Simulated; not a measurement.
# Te8Mn8Cl, r2SCAN +U: a self-consistent calculation at fixed positions

Program: an electronic-structure code (development build), plane waves with its own PAW datasets. The cell is a crystal's, with a point defect. It was generated, and needn't be a real material.

## Input

Lengths are in Å, energies in eV and positions fractional. Keys for the starting density, mixing and convergence are left out.

```yaml
crystal:
  lattice:
    - [6.84881, 3.770708, 0.019592]
    - [-4.759503, 7.876793, 0.059681]
    - [-0.007499, 0.046097, 6.605749]
  atoms:
    - { symbol: Te, position: [0.154396, 0.228766, 0.254318] }
    - { symbol: Te, position: [0.175174, 0.750363, 0.236923] }
    - { symbol: Te, position: [0.663654, 0.00291, 0.214684] }
    - { symbol: Te, position: [0.671351, 0.490986, 0.276917] }
    - { symbol: Te, position: [0.333259, 0.506263, 0.717723] }
    - { symbol: Te, position: [0.349343, 0.01482, 0.746716] }
    - { symbol: Te, position: [0.847826, 0.232334, 0.755923] }
    - { symbol: Te, position: [0.825068, 0.759388, 0.753596] }
    - { symbol: Mn, position: [0.002411, 0.002876, 0.983533], spin: 4.5 }
    - { symbol: Mn, position: [0.992098, 0.476273, 0.00531], spin: 4.5 }
    - { symbol: Mn, position: [0.496621, 0.767511, 0.994901], spin: 4.5 }
    - { symbol: Mn, position: [0.482066, 0.256897, 0.010973], spin: 4.5 }
    - { symbol: Mn, position: [0.008938, 0.009237, 0.496055], spin: 4.5 }
    - { symbol: Mn, position: [0.000553, 0.491442, 0.496534], spin: 4.5 }
    - { symbol: Mn, position: [0.49305, 0.762374, 0.518958], spin: 4.5 }
    - { symbol: Mn, position: [0.502009, 0.247232, 0.4885], spin: 4.5 }
    - { symbol: Cl, position: [0.801523, 0.767679, 0.355858] }
kpoints:
  mp_grid: { grid: [3, 2, 3], shift: [0.0, 0.5, 0.0] }
magnetization:
  spin_polarized: true
scf:
  occupations: { method: fermi_dirac }
hamiltonian:
  pseudopotentials: { kind: paw }
  xc: r2scan
  hubbard: { projectors: atomic, sites: [{ species: Mn, l: d, u_eff: 4.29 }] }
basis:
  ecutwfc: 500
```

## Result

- Free energy: -88271.3434 eV per cell, -5192.4320 eV per atom (its zero depends on the PAW datasets)
- Energy extrapolated to zero smearing: -88271.3043 eV per cell
- Valence electrons: 255
- k-points at the start of the run: 9
- Spin: collinear

Electrons near each atom are the smooth valence density's integral over a sphere (radii in Å: Te 1.40, Mn 1.40, Cl 1.28). The spheres may overlap, only waves up to 11 Å⁻¹ are summed, and the values aren't ionic charges. The spin moments are the program's own, from other spheres that don't overlap.

| Atom | Electrons | Spin moment, μB |
|---|---|---|
| Te 1 | 14.20 | 0.00 |
| Te 2 | 14.13 | -0.05 |
| Te 3 | 14.17 | -0.10 |
| Te 4 | 14.16 | -0.07 |
| Te 5 | 14.13 | -0.03 |
| Te 6 | 14.17 | -0.02 |
| Te 7 | 14.17 | -0.01 |
| Te 8 | 14.14 | -0.14 |
| Mn 9 | 13.63 | 4.72 |
| Mn 10 | 13.51 | 4.83 |
| Mn 11 | 13.60 | 4.74 |
| Mn 12 | 13.57 | 4.78 |
| Mn 13 | 13.62 | 4.67 |
| Mn 14 | 13.56 | 4.79 |
| Mn 15 | 13.63 | 4.60 |
| Mn 16 | 13.59 | 4.74 |
| Cl 17 | 6.40 | -0.17 |

Long-wave Fourier components of the smooth valence density, as its integral over the cell times exp(-iG·r), in electrons:

| h k l | d, Å | Re | Im |
|---|---|---|---|
| 0 1 0 | 9.195 | 7.72 | 0.62 |
| 1 0 0 | 7.812 | 1.67 | 4.06 |
| 0 0 1 | 6.605 | -4.45 | -4.06 |
| 1 -1 0 | 6.075 | 4.37 | 3.94 |
| 1 1 0 | 5.838 | -6.72 | -3.98 |
| 0 1 1 | 5.399 | 7.29 | -0.58 |
| 0 1 -1 | 5.331 | 6.66 | -5.01 |
| 1 0 1 | 5.057 | 3.92 | -2.55 |
| 1 0 -1 | 5.030 | -2.74 | 2.05 |
| 0 2 0 | 4.598 | -4.82 | 2.58 |
| 1 -1 -1 | 4.482 | 3.01 | 3.14 |
| 1 -1 1 | 4.462 | -14.1 | 3.20 |
| 1 1 1 | 4.402 | 0.66 | 2.20 |
| 1 1 -1 | 4.348 | -1.98 | -0.91 |

This state isn't known to be the ground state.
